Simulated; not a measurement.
# Fe2F4, PBE +U: a self-consistent calculation at fixed positions

Program: an electronic-structure code (development build), plane waves with its own PAW datasets. The cell is a known structure type with other elements put in, at an estimated volume. It was generated, and needn't be a real material.

## Input

Lengths are in Å, energies in eV and positions fractional. Keys for the starting density, mixing and convergence are left out.

```yaml
crystal:
  lattice:
    - [4.98094837, 0.0, 0.0]
    - [0.0, 4.98094837, 0.0]
    - [0.0, 0.0, 3.27423476]
  atoms:
    - { symbol: Fe, position: [0.0, 0.0, 0.0], spin: 4.0 }
    - { symbol: Fe, position: [0.5, 0.5, 0.5], spin: -4.0 }
    - { symbol: F, position: [0.304, 0.304, 0.0] }
    - { symbol: F, position: [0.696, 0.696, 0.0] }
    - { symbol: F, position: [0.804, 0.196, 0.5] }
    - { symbol: F, position: [0.196, 0.804, 0.5] }
kpoints:
  mp_grid: { grid: [4, 4, 6], shift: [0.5, 0.5, 0.0] }
magnetization:
  spin_polarized: true
scf:
  occupations: { method: fermi_dirac }
hamiltonian:
  pseudopotentials: { kind: paw }
  xc: pbe
  hubbard:
    projectors: all-electron-ortho-atomic
    sites: [{ species: Fe, l: d, u_eff: 5.54 }]
basis:
  ecutwfc: 420
```

## Result

- Free energy: -12193.3151 eV per cell, -2032.2192 eV per atom (its zero depends on the PAW datasets)
- Energy extrapolated to zero smearing: -12193.3151 eV per cell
- Valence electrons: 60
- k-points at the start of the run: 24
- Spin: collinear
- Total spin moment of the cell: about 0.0 μB

Electrons near each atom are the smooth valence density's integral over a sphere (radii in Å: Fe 1.40, F 0.96). The spheres may overlap, only waves up to 11 Å⁻¹ are summed, and the values aren't ionic charges. The spin moments are the program's own, from other spheres that don't overlap.

| Atom | Electrons | Spin moment, μB |
|---|---|---|
| Fe 1 | 15.02 | 3.54 |
| Fe 2 | 15.02 | -3.54 |
| F 3 | 6.72 | -0.01 |
| F 4 | 6.72 | -0.01 |
| F 5 | 6.72 | 0.01 |
| F 6 | 6.72 | 0.01 |

Long-wave Fourier components of the smooth valence density, as its integral over the cell times exp(-iG·r), in electrons:

| h k l | d, Å | Re | Im |
|---|---|---|---|
| 1 1 0 | 3.522 | 26.8 | 0.00 |
| 1 -1 0 | 3.522 | 26.8 | 0.00 |
| 0 1 1 | 2.736 | 14.4 | 0.00 |
| 0 1 -1 | 2.736 | 14.4 | 0.00 |
| 1 0 1 | 2.736 | 14.4 | 0.00 |
| 1 0 -1 | 2.736 | 14.4 | 0.00 |
| 0 2 0 | 2.490 | 5.07 | 0.00 |
| 2 0 0 | 2.490 | 5.07 | 0.00 |
| 1 1 1 | 2.398 | -16.8 | 0.00 |
| 1 1 -1 | 2.398 | -16.8 | 0.00 |
| 1 -1 1 | 2.398 | 16.8 | 0.00 |
| 1 -1 -1 | 2.398 | 16.8 | 0.00 |
| 1 2 0 | 2.228 | 10.8 | 0.00 |
| 1 -2 0 | 2.228 | -10.8 | 0.00 |

This state isn't known to be the ground state.
